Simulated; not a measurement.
# K4Br4, a composed functional: a self-consistent calculation at fixed positions

Program: an electronic-structure code (development build), plane waves with its own PAW datasets. The cell is disordered. It was generated, and needn't be a real material.

## Input

Lengths are in Å, energies in eV and positions fractional. Keys for the starting density, mixing and convergence are left out.

```yaml
crystal:
  lattice:
    - [5.281766, 0.044217, 0.305991]
    - [-0.121375, 8.339221, 0.259828]
    - [0.288967, 1.013311, 7.080677]
  atoms:
    - { symbol: K, position: [0.114664, 0.052806, 0.680001] }
    - { symbol: K, position: [0.558457, 0.554497, 0.299133] }
    - { symbol: K, position: [0.088682, 0.321231, 0.063424] }
    - { symbol: K, position: [0.603238, 0.71195, 0.762176] }
    - { symbol: Br, position: [0.081661, 0.747819, 0.055896] }
    - { symbol: Br, position: [0.647929, 0.154702, 0.404317] }
    - { symbol: Br, position: [0.587453, 0.104162, 0.94915] }
    - { symbol: Br, position: [0.333721, 0.928162, 0.28149] }
kpoints:
  mp_grid: { grid: [4, 3, 3], shift: [0.0, 0.0, 0.0] }
magnetization:
  spin_polarized: false
scf:
  occupations: { method: fermi_dirac }
  lower_state_search: "off"
hamiltonian:
  pseudopotentials: { kind: paw }
  xc: { exchange: pbe, correlation: vwn5 }
basis:
  ecutwfc: 420
```

## Result

- Free energy: -17535.5868 eV per cell, -2191.9484 eV per atom (its zero depends on the PAW datasets)
- Energy extrapolated to zero smearing: -17535.5740 eV per cell
- Valence electrons: 64
- k-points at the start of the run: 19
- Spin: not polarised

Electrons near each atom are the smooth valence density's integral over a sphere (radii in Å: K 1.40, Br 1.40). The spheres may overlap, only waves up to 11 Å⁻¹ are summed, and the values aren't ionic charges.

| Atom | Electrons |
|---|---|
| K 1 | 7.83 |
| K 2 | 7.82 |
| K 3 | 7.81 |
| K 4 | 7.80 |
| Br 5 | 6.10 |
| Br 6 | 6.12 |
| Br 7 | 6.13 |
| Br 8 | 6.17 |

Long-wave Fourier components of the smooth valence density, as its integral over the cell times exp(-iG·r), in electrons:

| h k l | d, Å | Re | Im |
|---|---|---|---|
| 0 1 0 | 8.218 | 9.20 | 0.53 |
| 0 0 1 | 7.016 | 7.33 | -5.34 |
| 0 1 1 | 5.860 | -5.70 | 7.28 |
| 1 0 0 | 5.264 | -6.69 | -1.65 |
| 0 1 -1 | 4.932 | -1.17 | -6.68 |
| 1 -1 0 | 4.477 | 2.06 | 0.28 |
| 1 0 1 | 4.431 | 4.83 | 0.24 |
| 1 1 0 | 4.389 | 2.11 | -10.9 |
| 0 2 0 | 4.109 | -2.24 | -11.1 |
| 1 1 1 | 4.057 | -5.31 | 1.29 |
| 1 0 -1 | 4.020 | 9.34 | -7.47 |
| 0 2 1 | 3.848 | -2.74 | 1.40 |
| 1 -1 -1 | 3.788 | -2.11 | -4.95 |
| 1 -1 1 | 3.760 | -7.76 | 12.3 |

This state isn't known to be the ground state.
